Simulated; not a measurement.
# S4CoInCd, r2SCAN +U: a self-consistent calculation at fixed positions

Program: an electronic-structure code (development build), plane waves with its own PAW datasets. The cell is a known structure type with other elements put in, at an estimated volume. It was generated, and needn't be a real material.

## Input

Lengths are in Å, energies in eV and positions fractional. Keys for the starting density, mixing and convergence are left out.

```yaml
crystal:
  lattice:
    - [3.82517978, 0.0, 0.0]
    - [-1.91258989, 3.31270319, 0.0]
    - [0.0, 0.0, 12.43305462]
  atoms:
    - { symbol: S, position: [0.0, 0.0, 0.342] }
    - { symbol: S, position: [0.3333, 0.6667, 0.102] }
    - { symbol: Co, position: [0.3333, 0.6667, 0.286] }
    - { symbol: In, position: [0.3333, 0.6667, 0.804] }
    - { symbol: Cd, position: [0.0, 0.0, 0.537] }
    - { symbol: S, position: [0.6667, 0.3333, 0.923] }
    - { symbol: S, position: [0.3333, 0.6667, 0.611] }
kpoints:
  mp_grid: { grid: [5, 5, 2], shift: [0.0, 0.0, 0.0] }
magnetization:
  spin_polarized: true
scf:
  occupations: { method: gaussian, width: 0.1634 }
hamiltonian:
  pseudopotentials: { kind: paw }
  xc: r2scan
  hubbard:
    projectors: all-electron-ortho-atomic
    sites: [{ species: Co, l: d, u: 3.98, j: 0.92 }]
total_charge: 1
basis:
  ecutwfc: 500
```

## Result

- Free energy: -22642.8018 eV per cell, -3234.6860 eV per atom (its zero depends on the PAW datasets)
- Energy extrapolated to zero smearing: -22642.7856 eV per cell
- Valence electrons: 73
- k-points at the start of the run: 18
- Spin: collinear
- Total spin moment of the cell: about 1.0 μB

Electrons near each atom are the smooth valence density's integral over a sphere (radii in Å: S 1.32, Co 1.39, In 1.40, Cd 1.40). The spheres may overlap, only waves up to 11 Å⁻¹ are summed, and the values aren't ionic charges. The spin moments are the program's own, from other spheres that don't overlap.

| Atom | Electrons | Spin moment, μB |
|---|---|---|
| S 1 | 5.47 | -0.01 |
| S 2 | 4.84 | -0.90 |
| Co 3 | 16.34 | 2.48 |
| In 4 | 11.33 | 0.00 |
| Cd 5 | 18.97 | 0.00 |
| S 6 | 5.07 | -0.14 |
| S 7 | 5.54 | -0.01 |

Eigenvalues of the Hubbard occupation matrices (spin up; spin down):

- Co 3 3d: 0.98 0.98 0.98 0.99 0.99; 0.11 0.11 0.14 0.99 0.99

Long-wave Fourier components of the smooth valence density, as its integral over the cell times exp(-iG·r), in electrons:

| h k l | d, Å | Re | Im |
|---|---|---|---|
| 0 0 1 | 12.433 | -16.3 | -1.86 |
| 0 0 2 | 6.216 | -3.46 | 4.76 |
| 0 0 3 | 4.144 | -6.29 | 19.5 |
| 0 1 0 | 3.313 | 2.29 | 20.9 |
| 1 0 0 | 3.313 | 2.29 | -20.9 |
| 1 -1 0 | 3.313 | 2.28 | 20.9 |
| 0 1 1 | 3.201 | -11.0 | 0.08 |
| 0 1 -1 | 3.201 | -21.7 | -4.84 |
| 1 0 1 | 3.201 | -21.7 | 4.84 |
| 1 0 -1 | 3.201 | -11.0 | -0.08 |
| 1 -1 1 | 3.201 | -11.0 | 0.09 |
| 1 -1 -1 | 3.201 | -21.7 | -4.84 |
| 0 0 4 | 3.108 | 9.70 | -30.4 |
| 0 1 2 | 2.924 | 15.3 | -22.0 |

This state isn't known to be the ground state.
